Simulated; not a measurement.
# F6Cd2K2, revPBE0: a self-consistent calculation at fixed positions

Program: an electronic-structure code (development build), plane waves with its own PAW datasets. The cell is a known structure type with other elements put in, at an estimated volume. It was generated, and needn't be a real material.

## Input

Lengths are in Å, energies in eV and positions fractional. Keys for the starting density, mixing and convergence are left out.

```yaml
crystal:
  lattice:
    - [-3.172513, 3.172513, 4.204975]
    - [3.172513, -3.172513, 4.204975]
    - [3.172513, 3.172513, -4.204975]
  atoms:
    - { symbol: F, position: [0.75, 0.25, 0.5] }
    - { symbol: F, position: [0.25, 0.75, 0.5] }
    - { symbol: Cd, position: [0.5, 0.0, 0.5] }
    - { symbol: Cd, position: [0.0, 0.5, 0.5] }
    - { symbol: K, position: [0.25, 0.25, 0.0] }
    - { symbol: K, position: [0.75, 0.75, 0.0] }
    - { symbol: F, position: [0.732, 0.232, 0.964] }
    - { symbol: F, position: [0.232, 0.268, 0.5] }
    - { symbol: F, position: [0.268, 0.768, 0.036] }
    - { symbol: F, position: [0.768, 0.732, 0.5] }
kpoints:
  mp_grid: { grid: [2, 2, 3], shift: [0, 0, 0] }
magnetization:
  spin_polarized: false
scf:
  occupations: { method: methfessel_paxton, width: 0.1412 }
hamiltonian:
  pseudopotentials: { kind: paw }
  xc: revpbe0
basis:
  ecutwfc: 420
```

## Result

The hybrid ran on the mesh above. Its free energy and density were then corrected to a 4×4×4 mesh, by adding the change that a revPBE run showed between the two meshes.

- Free energy: -24470.0317 eV per cell, -2447.0032 eV per atom (its zero depends on the PAW datasets)
- Valence electrons: 100
- k-points at the start of the run: 6
- Spin: not polarised

Electrons near each atom are the smooth valence density's integral over a sphere (radii in Å: F 0.96, Cd 1.40, K 1.40). The spheres may overlap, only waves up to 11 Å⁻¹ are summed, and the values aren't ionic charges.

| Atom | Electrons |
|---|---|
| F 1 | 6.78 |
| F 2 | 6.78 |
| Cd 3 | 18.84 |
| Cd 4 | 18.84 |
| K 5 | 7.79 |
| K 6 | 7.79 |
| F 7 | 6.75 |
| F 8 | 6.75 |
| F 9 | 6.75 |
| F 10 | 6.75 |

Long-wave Fourier components of the smooth valence density, as its integral over the cell times exp(-iG·r), in electrons:

| h k l | d, Å | Re | Im |
|---|---|---|---|
| 0 0 1 | 4.487 | -32.6 | 0.00 |
| 1 -1 0 | 4.487 | -32.6 | 0.00 |
| 1 1 -1 | 4.205 | 31.8 | 0.00 |
| 1 -1 -1 | 3.172 | 27.5 | 0.00 |
| 1 -1 1 | 3.172 | 27.5 | 0.00 |
| 0 2 -1 | 3.068 | -26.6 | 0.00 |
| 1 1 0 | 3.068 | -26.6 | 0.00 |
| 1 1 -2 | 3.068 | -26.6 | 0.00 |
| 2 0 -1 | 3.068 | -26.6 | 0.00 |
| 2 -1 0 | 2.689 | 4.66 | 0.00 |
| 2 -1 -1 | 2.689 | -4.66 | 0.00 |
| 0 1 1 | 2.689 | 4.66 | 0.00 |
| 0 1 -2 | 2.689 | -4.66 | 0.00 |
| 1 0 1 | 2.689 | -4.66 | 0.00 |

This state isn't known to be the ground state.
